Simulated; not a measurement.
# SrBC3, r2SCAN: a self-consistent calculation at fixed positions

Program: an electronic-structure code (development build), plane waves with its own PAW datasets. The cell is a known structure type with other elements put in, at an estimated volume. It was generated, and needn't be a real material.

## Input

Lengths are in Å, energies in eV and positions fractional. Keys for the starting density, mixing and convergence are left out.

```yaml
crystal:
  lattice:
    - [3.562199, 0.0, 0.0]
    - [0.0, 3.562199, 0.0]
    - [0.0, 0.0, 3.562199]
  atoms:
    - { symbol: Sr, position: [0.0, 0.0, 0.0] }
    - { symbol: B, position: [0.5, 0.5, 0.5] }
    - { symbol: C, position: [0.0, 0.5, 0.5] }
    - { symbol: C, position: [0.5, 0.0, 0.5] }
    - { symbol: C, position: [0.5, 0.5, 0.0] }
kpoints:
  mp_grid: { grid: [5, 5, 5], shift: [0.0, 0.0, 0.0] }
magnetization:
  spin_polarized: false
scf:
  occupations: { method: fermi_dirac }
  lower_state_search: "off"
hamiltonian:
  pseudopotentials: { kind: paw }
  xc: r2scan
basis:
  ecutwfc: 500
```

## Result

- Free energy: -4456.1744 eV per cell, -891.2349 eV per atom (its zero depends on the PAW datasets)
- Energy extrapolated to zero smearing: -4456.1433 eV per cell
- Valence electrons: 25
- k-points at the start of the run: 10
- Spin: not polarised

Electrons near each atom are the smooth valence density's integral over a sphere (radii in Å: Sr 1.40, B 1.15, C 1.06). The spheres may overlap, only waves up to 11 Å⁻¹ are summed, and the values aren't ionic charges.

| Atom | Electrons |
|---|---|
| Sr 1 | 8.63 |
| B 2 | 3.46 |
| C 3 | 3.66 |
| C 4 | 3.66 |
| C 5 | 3.66 |

Long-wave Fourier components of the smooth valence density, as its integral over the cell times exp(-iG·r), in electrons:

| h k l | d, Å | Re | Im |
|---|---|---|---|
| 0 0 1 | 3.562 | 1.38 | 0.00 |
| 0 1 0 | 3.562 | 1.38 | 0.00 |
| 1 0 0 | 3.562 | 1.38 | 0.00 |
| 0 1 1 | 2.519 | 2.74 | 0.00 |
| 0 1 -1 | 2.519 | 2.74 | 0.00 |
| 1 0 1 | 2.519 | 2.74 | 0.00 |
| 1 0 -1 | 2.519 | 2.74 | 0.00 |
| 1 1 0 | 2.519 | 2.74 | 0.00 |
| 1 -1 0 | 2.519 | 2.74 | 0.00 |
| 1 1 1 | 2.057 | 5.68 | 0.00 |
| 1 1 -1 | 2.057 | 5.68 | 0.00 |
| 1 -1 1 | 2.057 | 5.68 | 0.00 |
| 1 -1 -1 | 2.057 | 5.68 | 0.00 |
| 0 0 2 | 1.781 | 4.33 | 0.00 |

This state isn't known to be the ground state.
